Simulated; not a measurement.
# NiSi3P4, r2SCAN: a self-consistent calculation at fixed positions

Program: an electronic-structure code (development build), plane waves with its own PAW datasets. The cell is a slab in vacuum. It was generated, and needn't be a real material.

## Input

Lengths are in Å, energies in eV and positions fractional. Keys for the starting density, mixing and convergence are left out.

```yaml
crystal:
  lattice:
    - [5.048795, 0.0, 0.0]
    - [0.256462, -5.092632, 0.0]
    - [0.0, 0.0, 18.05666]
  atoms:
    - { symbol: Ni, position: [0.579786, 0.510532, 0.254336] }
    - { symbol: Si, position: [0.073697, 0.995013, 0.253058] }
    - { symbol: P, position: [0.301035, 0.717714, 0.03625] }
    - { symbol: P, position: [0.323245, 0.236562, 0.186148] }
    - { symbol: P, position: [0.82026, 0.199887, 0.037303] }
    - { symbol: P, position: [0.818834, 0.732189, 0.186098] }
    - { symbol: Si, position: [0.066933, 0.470293, 0.110557] }
    - { symbol: Si, position: [0.564839, 0.968296, 0.107914] }
kpoints:
  mp_grid: { grid: [4, 4, 1], shift: [0.5, 0.5, 0.0] }
magnetization:
  spin_polarized: false
scf:
  occupations: { method: gaussian, width: 0.2067 }
  lower_state_search: "off"
hamiltonian:
  pseudopotentials: { kind: paw }
  xc: r2scan
basis:
  ecutwfc: 500
```

## Result

- Free energy: -10795.6007 eV per cell, -1349.4501 eV per atom (its zero depends on the PAW datasets)
- Energy extrapolated to zero smearing: -10795.5468 eV per cell
- Valence electrons: 50
- k-points at the start of the run: 8
- Spin: not polarised

Electrons near each atom are the smooth valence density's integral over a sphere (radii in Å: Ni 1.38, Si 1.40, P 1.39). The spheres may overlap, only waves up to 11 Å⁻¹ are summed, and the values aren't ionic charges.

| Atom | Electrons |
|---|---|
| Ni 1 | 17.51 |
| Si 2 | 3.26 |
| P 3 | 4.40 |
| P 4 | 4.97 |
| P 5 | 4.41 |
| P 6 | 5.10 |
| Si 7 | 3.77 |
| Si 8 | 3.75 |

Long-wave Fourier components of the smooth valence density, as its integral over the cell times exp(-iG·r), in electrons:

| h k l | d, Å | Re | Im |
|---|---|---|---|
| 0 0 1 | 18.057 | 18.7 | -37.6 |
| 0 0 2 | 9.028 | -17.6 | -16.0 |
| 0 0 3 | 6.019 | -2.49 | 12.3 |
| 0 1 0 | 5.093 | -13.2 | 1.28 |
| 1 0 0 | 5.042 | -11.5 | 6.46 |
| 0 1 1 | 4.901 | 1.80 | 13.6 |
| 0 1 -1 | 4.901 | -0.52 | -13.4 |
| 1 0 1 | 4.857 | 7.14 | 11.4 |
| 1 0 -1 | 4.857 | -6.01 | -12.0 |
| 0 0 4 | 4.514 | 17.3 | -2.07 |
| 0 1 2 | 4.436 | 13.8 | -1.70 |
| 0 1 -2 | 4.436 | 13.8 | -0.29 |
| 1 0 2 | 4.402 | 11.7 | -7.33 |
| 1 0 -2 | 4.402 | 12.4 | -6.02 |

This state isn't known to be the ground state.
